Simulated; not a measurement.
# BaAg2S2, r2SCAN: a self-consistent calculation at fixed positions

Program: an electronic-structure code (development build), plane waves with its own PAW datasets. The cell is strained, with displaced atoms. It was generated, and needn't be a real material.

## Input

Lengths are in Å, energies in eV and positions fractional. Keys for the starting density, mixing and convergence are left out.

```yaml
crystal:
  lattice:
    - [4.4151, -0.005212, 0.001458]
    - [-2.212063, 3.829041, 0.000977]
    - [0.002391, 0.003231, 7.241929]
  atoms:
    - { symbol: Ba, position: [0.093949, 0.117273, 0.999799] }
    - { symbol: Ag, position: [0.370107, 0.731316, 0.628245] }
    - { symbol: Ag, position: [0.733975, 0.422074, 0.382873] }
    - { symbol: S, position: [0.300346, 0.70715, 0.247724] }
    - { symbol: S, position: [0.636312, 0.360052, 0.705847] }
kpoints:
  mp_grid: { grid: [5, 5, 3], shift: [0.5, 0.0, 0.5] }
magnetization:
  spin_polarized: false
scf:
  occupations: { method: gaussian, width: 0.1116 }
  lower_state_search: "off"
hamiltonian:
  pseudopotentials: { kind: paw }
  xc: r2scan
basis:
  ecutwfc: 500
```

## Result

- Free energy: -22988.6514 eV per cell, -4597.7303 eV per atom (its zero depends on the PAW datasets)
- Energy extrapolated to zero smearing: -22988.6514 eV per cell
- Valence electrons: 60
- k-points at the start of the run: 38
- Spin: not polarised

Electrons near each atom are the smooth valence density's integral over a sphere (radii in Å: Ba 1.40, Ag 1.40, S 1.32). The spheres may overlap, only waves up to 11 Å⁻¹ are summed, and the values aren't ionic charges.

| Atom | Electrons |
|---|---|
| Ba 1 | 7.39 |
| Ag 2 | 18.05 |
| Ag 3 | 18.14 |
| S 4 | 5.41 |
| S 5 | 5.46 |

Long-wave Fourier components of the smooth valence density, as the integral over the cell of the density times exp(-iG·r), in electrons:

| h k l | d, Å | Re | Im |
|---|---|---|---|
| 0 0 1 | 7.242 | -18.6 | 0.67 |
| 1 -1 0 | 3.828 | -13.8 | -3.19 |
| 0 1 0 | 3.826 | -14.3 | 5.07 |
| 1 0 0 | 3.820 | -10.9 | 0.34 |
| 0 0 2 | 3.621 | -1.16 | -1.99 |
| 1 -1 1 | 3.385 | 2.90 | 2.94 |
| 0 1 1 | 3.385 | 5.02 | -0.87 |
| 1 -1 -1 | 3.384 | 25.3 | 4.30 |
| 0 1 -1 | 3.382 | 22.3 | -12.5 |
| 1 0 1 | 3.381 | 22.4 | -13.1 |
| 1 0 -1 | 3.378 | 0.55 | 0.61 |
| 0 1 2 | 2.631 | 18.7 | -11.3 |
| 1 -1 2 | 2.631 | 22.7 | 2.89 |
| 1 -1 -2 | 2.631 | -13.9 | -3.72 |

This state isn't known to be the ground state.
